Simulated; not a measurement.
# Sn2As2Se2, PBE: a self-consistent calculation at fixed positions

Program: an electronic-structure code (development build), plane waves with its own PAW datasets. The cell is a known structure type with other elements put in, then strained and with its atoms displaced. It was generated, and needn't be a real material.

## Input

Lengths are in Å, energies in eV and positions fractional. Keys for the starting density, mixing and convergence are left out.

```yaml
crystal:
  lattice:
    - [2.061327, 3.579777, -0.019466]
    - [-2.050839, 3.573722, -0.034287]
    - [0.043436, -0.090946, 12.082939]
  atoms:
    - { symbol: Sn, position: [0.990735, 0.997706, 0.336249] }
    - { symbol: Sn, position: [0.033754, 0.003538, 0.872453] }
    - { symbol: As, position: [0.32154, 0.339513, 0.486845] }
    - { symbol: As, position: [0.667028, 0.631409, 0.964871] }
    - { symbol: Se, position: [0.682384, 0.634819, 0.642397] }
    - { symbol: Se, position: [0.320276, 0.384507, 0.146485] }
kpoints:
  mp_grid: { grid: [5, 5, 2], shift: [0.5, 0.0, 0.0] }
magnetization:
  spin_polarized: false
scf:
  occupations: { method: fermi_dirac }
  lower_state_search: "off"
hamiltonian:
  pseudopotentials: { kind: paw }
  xc: pbe
basis:
  ecutwfc: 420
```

## Result

- Free energy: -32697.0654 eV per cell, -5449.5109 eV per atom (its zero depends on the PAW datasets)
- Energy extrapolated to zero smearing: -32696.9870 eV per cell
- Valence electrons: 90
- k-points at the start of the run: 26
- Spin: not polarised

Electrons near each atom are the smooth valence density's integral over a sphere (radii in Å: Sn 1.40, As 1.40, Se 1.40). The spheres may overlap, only waves up to 11 Å⁻¹ are summed, and the values aren't ionic charges.

| Atom | Electrons |
|---|---|
| Sn 1 | 11.98 |
| Sn 2 | 12.24 |
| As 3 | 13.64 |
| As 4 | 14.00 |
| Se 5 | 14.63 |
| Se 6 | 14.67 |

Long-wave Fourier components of the smooth valence density, as its integral over the cell times exp(-iG·r), in electrons:

| h k l | d, Å | Re | Im |
|---|---|---|---|
| 0 0 1 | 12.082 | 1.80 | -0.13 |
| 0 0 2 | 6.041 | 12.3 | 2.28 |
| 0 0 3 | 4.027 | 0.00 | 11.4 |
| 1 1 0 | 3.576 | 0.78 | -2.11 |
| 1 0 0 | 3.570 | -2.12 | -1.62 |
| 0 1 0 | 3.560 | -11.8 | -0.20 |
| 1 1 -1 | 3.443 | -17.4 | -4.81 |
| 0 1 -1 | 3.428 | 15.0 | 7.91 |
| 1 0 -1 | 3.425 | 18.7 | 6.14 |
| 1 0 1 | 3.422 | -17.0 | 2.32 |
| 1 1 1 | 3.415 | 27.3 | -10.2 |
| 0 1 1 | 3.402 | -15.5 | 5.08 |
| 1 1 -2 | 3.098 | -15.0 | -21.8 |
| 0 1 -2 | 3.086 | -11.2 | -28.3 |

This state isn't known to be the ground state.
